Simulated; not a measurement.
# Rb2I6Pt, r2SCAN: a self-consistent calculation at fixed positions

Program: an electronic-structure code (development build), plane waves with its own PAW datasets. The cell matches entry 7222602 of the Crystallography Open Database, at 1.030 times its volume per atom.

## Input

Lengths are in Å, energies in eV and positions fractional. Keys for the starting density, mixing and convergence are left out.

```yaml
crystal:
  lattice:
    - [0.0, 5.664302, 5.664302]
    - [5.664302, 0.0, 5.664302]
    - [5.664302, 5.664302, 0.0]
  atoms:
    - { symbol: Rb, position: [0.25, 0.25, 0.25] }
    - { symbol: Rb, position: [0.75, 0.75, 0.75] }
    - { symbol: I, position: [0.2392, 0.2392, 0.7608] }
    - { symbol: I, position: [0.7608, 0.7608, 0.2392] }
    - { symbol: I, position: [0.7608, 0.2392, 0.2392] }
    - { symbol: I, position: [0.2392, 0.7608, 0.7608] }
    - { symbol: I, position: [0.2392, 0.7608, 0.2392] }
    - { symbol: I, position: [0.7608, 0.2392, 0.7608] }
    - { symbol: Pt, position: [0.0, 0.0, 0.0] }
kpoints:
  mp_grid: { grid: [3, 3, 3], shift: [0.0, 0.0, 0.0] }
magnetization:
  spin_polarized: false
scf:
  occupations: { method: fermi_dirac }
  lower_state_search: "off"
hamiltonian:
  pseudopotentials: { kind: paw }
  xc: r2scan
basis:
  ecutwfc: 500
```

## Result

- Free energy: -64269.1857 eV per cell, -7141.0206 eV per atom (its zero depends on the PAW datasets)
- Energy extrapolated to zero smearing: -64269.1803 eV per cell
- Valence electrons: 138
- k-points at the start of the run: 4
- Spin: not polarised

Electrons near each atom are the smooth valence density's integral over a sphere (radii in Å: Rb 1.40, I 1.40, Pt 1.40). The spheres may overlap, only waves up to 11 Å⁻¹ are summed, and the values aren't ionic charges.

| Atom | Electrons |
|---|---|
| Rb 1 | 7.45 |
| Rb 2 | 7.45 |
| I 3 | 15.10 |
| I 4 | 15.10 |
| I 5 | 15.10 |
| I 6 | 15.10 |
| I 7 | 15.10 |
| I 8 | 15.10 |
| Pt 9 | 16.91 |

Long-wave Fourier components of the smooth valence density, as its integral over the cell times exp(-iG·r), in electrons:

| h k l | d, Å | Re | Im |
|---|---|---|---|
| 1 1 1 | 6.541 | 22.1 | 0.00 |
| 0 0 1 | 6.541 | 22.1 | 0.00 |
| 0 1 0 | 6.541 | 22.1 | 0.00 |
| 1 0 0 | 6.541 | 22.1 | 0.00 |
| 0 1 1 | 5.664 | 30.6 | 0.00 |
| 1 0 1 | 5.664 | 30.6 | 0.00 |
| 1 1 0 | 5.664 | 30.6 | 0.00 |
| 1 1 2 | 4.005 | -0.26 | 0.00 |
| 1 -1 0 | 4.005 | -0.26 | 0.00 |
| 0 1 -1 | 4.005 | -0.26 | 0.00 |
| 1 0 -1 | 4.005 | -0.26 | 0.00 |
| 1 2 1 | 4.005 | -0.26 | 0.00 |
| 2 1 1 | 4.005 | -0.26 | 0.00 |
| 0 2 1 | 3.416 | 10.5 | 0.00 |

This state isn't known to be the ground state.
